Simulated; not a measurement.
# C2Fe2O6, r2SCAN: a self-consistent calculation at fixed positions

Program: an electronic-structure code (development build), plane waves with its own PAW datasets. The cell is a known structure type with other elements put in, at an estimated volume. It was generated, and needn't be a real material.

## Input

Lengths are in Å, energies in eV and positions fractional. Keys for the starting density, mixing and convergence are left out.

```yaml
crystal:
  lattice:
    - [2.28160365, 2.30914447, -3.25070494]
    - [2.28160365, -2.30914447, 0.0]
    - [2.28160365, 2.30914447, 3.25070494]
  atoms:
    - { symbol: C, position: [0.25, 0.5, 0.25] }
    - { symbol: C, position: [0.75, 0.5, 0.75] }
    - { symbol: Fe, position: [0.25, 0.0, 0.75], spin: 4.0 }
    - { symbol: Fe, position: [0.75, 0.0, 0.25], spin: 4.0 }
    - { symbol: O, position: [0.0, 0.0, 0.0] }
    - { symbol: O, position: [0.5, 0.0, 0.5] }
    - { symbol: O, position: [0.0, 0.0, 0.5] }
    - { symbol: O, position: [0.5, 0.0, 0.0] }
    - { symbol: O, position: [0.25, 0.5, 0.75] }
    - { symbol: O, position: [0.75, 0.5, 0.25] }
kpoints:
  mp_grid: { grid: [4, 6, 4], shift: [0.0, 0.5, 0.0] }
magnetization:
  spin_polarized: true
scf:
  occupations: { method: fermi_dirac }
hamiltonian:
  pseudopotentials: { kind: paw }
  xc: r2scan
basis:
  ecutwfc: 500
```

## Result

- Free energy: -12855.7101 eV per cell, -1285.5710 eV per atom (its zero depends on the PAW datasets)
- Energy extrapolated to zero smearing: -12855.6373 eV per cell
- Valence electrons: 76
- k-points at the start of the run: 30
- Spin: collinear
- Total spin moment of the cell: about 4.2 μB

Electrons near each atom are the smooth valence density's integral over a sphere (radii in Å: C 1.06, Fe 1.40, O 0.95). The spheres may overlap, only waves up to 11 Å⁻¹ are summed, and the values aren't ionic charges. The spin moments are the program's own, from other spheres that don't overlap.

| Atom | Electrons | Spin moment, μB |
|---|---|---|
| C 1 | 2.93 | 0.35 |
| C 2 | 2.93 | 0.35 |
| Fe 3 | 21.82 | 1.20 |
| Fe 4 | 21.82 | 1.20 |
| O 5 | 6.02 | 0.09 |
| O 6 | 6.02 | 0.09 |
| O 7 | 6.03 | 0.10 |
| O 8 | 6.03 | 0.10 |
| O 9 | 6.03 | 0.08 |
| O 10 | 6.03 | 0.08 |

Long-wave Fourier components of the smooth valence density, as its integral over the cell times exp(-iG·r), in electrons:

| h k l | d, Å | Re | Im |
|---|---|---|---|
| 1 0 -1 | 3.251 | -28.2 | 0.00 |
| 0 1 0 | 3.246 | 28.2 | 0.00 |
| 1 0 1 | 3.246 | 28.2 | 0.00 |
| 1 -1 1 | 2.309 | 14.3 | 0.00 |
| 0 0 2 | 2.297 | -14.3 | 0.00 |
| 1 1 -1 | 2.297 | -14.3 | 0.00 |
| 1 -1 -1 | 2.297 | -14.3 | 0.00 |
| 2 0 0 | 2.297 | -14.3 | 0.00 |
| 1 1 1 | 2.282 | 14.2 | 0.00 |
| 0 1 -2 | 1.883 | 2.92 | 0.00 |
| 2 -1 0 | 1.883 | 2.92 | 0.00 |
| 0 1 2 | 1.867 | 2.83 | 0.00 |
| 2 1 0 | 1.867 | 2.83 | 0.00 |
| 2 0 -2 | 1.625 | 27.4 | 0.00 |

This state isn't known to be the ground state.
